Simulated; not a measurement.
# Co2Ge2Er, r2SCAN: a self-consistent calculation at fixed positions

Program: an electronic-structure code (development build), plane waves with its own PAW datasets. The cell is a known structure type with other elements put in, then strained and with its atoms displaced. It was generated, and needn't be a real material.

## Input

Lengths are in Å, energies in eV and positions fractional. Keys for the starting density, mixing and convergence are left out.

```yaml
crystal:
  lattice:
    - [-0.012, 3.910963, 0.004528]
    - [3.888287, -0.012, -0.005728]
    - [1.945731, 1.943484, -5.182713]
  atoms:
    - { symbol: Co, position: [0.757588, 0.241449, 0.496991] }
    - { symbol: Co, position: [0.243447, 0.761506, 0.498847] }
    - { symbol: Ge, position: [0.391196, 0.398623, 0.246409] }
    - { symbol: Ge, position: [0.623445, 0.627452, 0.761469] }
    - { symbol: Er, position: [0.979187, 0.985103, 0.012235] }
kpoints:
  mp_grid: { grid: [5, 5, 4], shift: [0.0, 0.0, 0.5] }
magnetization:
  spin_polarized: false
scf:
  occupations: { method: fermi_dirac }
  lower_state_search: standard
hamiltonian:
  pseudopotentials: { kind: paw }
  xc: r2scan
basis:
  ecutwfc: 500
```

## Result

- Free energy: -30967.8686 eV per cell, -6193.5737 eV per atom (its zero depends on the PAW datasets)
- Energy extrapolated to zero smearing: -30967.6621 eV per cell
- Valence electrons: 84
- k-points at the start of the run: 50
- Spin: not polarised

Electrons near each atom are the smooth valence density's integral over a sphere (radii in Å: Co 1.39, Ge 1.40, Er 1.40). The spheres may overlap, only waves up to 11 Å⁻¹ are summed, and the values aren't ionic charges.

| Atom | Electrons |
|---|---|
| Co 1 | 16.91 |
| Co 2 | 16.90 |
| Ge 3 | 13.49 |
| Ge 4 | 13.40 |
| Er 5 | 20.00 |

Long-wave Fourier components of the smooth valence density, as its integral over the cell times exp(-iG·r), in electrons:

| h k l | d, Å | Re | Im |
|---|---|---|---|
| 0 0 1 | 5.182 | -10.8 | -1.87 |
| 1 0 0 | 3.662 | 1.39 | 2.87 |
| 1 0 1 | 3.656 | 0.17 | 1.95 |
| 0 1 1 | 3.644 | -0.43 | 1.86 |
| 0 1 0 | 3.637 | 1.85 | 2.84 |
| 1 -1 0 | 2.766 | 8.13 | 1.03 |
| 1 1 1 | 2.749 | 7.55 | -0.81 |
| 1 0 -1 | 2.592 | 22.8 | 2.49 |
| 0 0 2 | 2.591 | 18.3 | -0.51 |
| 0 1 2 | 2.586 | 26.8 | -2.34 |
| 1 0 2 | 2.586 | 25.8 | -1.42 |
| 0 1 -1 | 2.579 | 22.5 | 1.62 |
| 1 -1 -1 | 2.444 | 35.2 | 1.29 |
| 1 -1 1 | 2.436 | 35.6 | -0.06 |

This state isn't known to be the ground state.
